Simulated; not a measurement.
# Ba2PdO3, a composed functional: a self-consistent calculation at fixed positions

Program: an electronic-structure code (development build), plane waves with its own PAW datasets. The cell is strained, with displaced atoms. It was generated, and needn't be a real material.

## Input

Lengths are in Å, energies in eV and positions fractional. Keys for the starting density, mixing and convergence are left out.

```yaml
crystal:
  lattice:
    - [-0.034719, -0.043085, 3.922661]
    - [-0.053413, -4.231283, 0.045823]
    - [6.822645, 2.22447, -2.044586]
  atoms:
    - { symbol: Ba, position: [0.41192, 0.425591, 0.73808] }
    - { symbol: Ba, position: [0.604711, 0.664714, 0.301657] }
    - { symbol: Pd, position: [0.010245, 0.954982, 0.989681], spin: 1.0 }
    - { symbol: O, position: [0.981889, 0.480416, 0.982136] }
    - { symbol: O, position: [0.241961, 0.227385, 0.346883] }
    - { symbol: O, position: [0.864887, 0.80365, 0.707709] }
kpoints:
  mp_grid: { grid: [3, 3, 2], shift: [0, 0, 0] }
magnetization:
  spin_polarized: true
scf:
  occupations: { method: fermi_dirac }
hamiltonian:
  pseudopotentials: { kind: paw }
  xc: { exchange: pbe, correlation: pbe, exx: { coeff: 0.267 } }
basis:
  ecutwfc: 420
```

## Result

The hybrid ran on the mesh above. Its free energy and density were then corrected to a 5×5×3 mesh, by adding the change that a PBE run showed between the two meshes.

- Free energy: -20587.1681 eV per cell, -3431.1947 eV per atom (its zero depends on the PAW datasets)
- Valence electrons: 56
- k-points at the start of the run: 10
- Spin: collinear, with every site's spin moment under 0.01 μB

Electrons near each atom are the smooth valence density's integral over a sphere (radii in Å: Ba 1.40, Pd 1.40, O 0.95). The spheres may overlap, only waves up to 11 Å⁻¹ are summed, and the values aren't ionic charges.

| Atom | Electrons |
|---|---|
| Ba 1 | 7.49 |
| Ba 2 | 7.38 |
| Pd 3 | 17.47 |
| O 4 | 5.69 |
| O 5 | 5.58 |
| O 6 | 5.69 |

Long-wave Fourier components of the smooth valence density, as its integral over the cell times exp(-iG·r), in electrons:

| h k l | d, Å | Re | Im |
|---|---|---|---|
| 0 0 1 | 6.776 | 14.1 | 2.92 |
| 0 1 -1 | 4.067 | 11.1 | 4.60 |
| 0 1 0 | 4.009 | 3.12 | 5.02 |
| 1 0 -1 | 3.784 | 21.5 | -3.09 |
| 1 0 0 | 3.750 | 14.0 | -1.21 |
| 0 0 2 | 3.388 | 3.65 | 6.78 |
| 0 1 -2 | 3.127 | 5.91 | 0.05 |
| 0 1 1 | 3.049 | 3.13 | 3.07 |
| 1 0 -2 | 2.987 | 13.6 | -1.43 |
| 1 0 1 | 2.936 | 12.5 | 4.53 |
| 1 1 -1 | 2.907 | 20.1 | -2.14 |
| 1 -1 0 | 2.845 | 20.5 | -4.36 |
| 1 1 -2 | 2.701 | 3.69 | 1.10 |
| 1 1 0 | 2.643 | 0.95 | 3.75 |

This state isn't known to be the ground state.
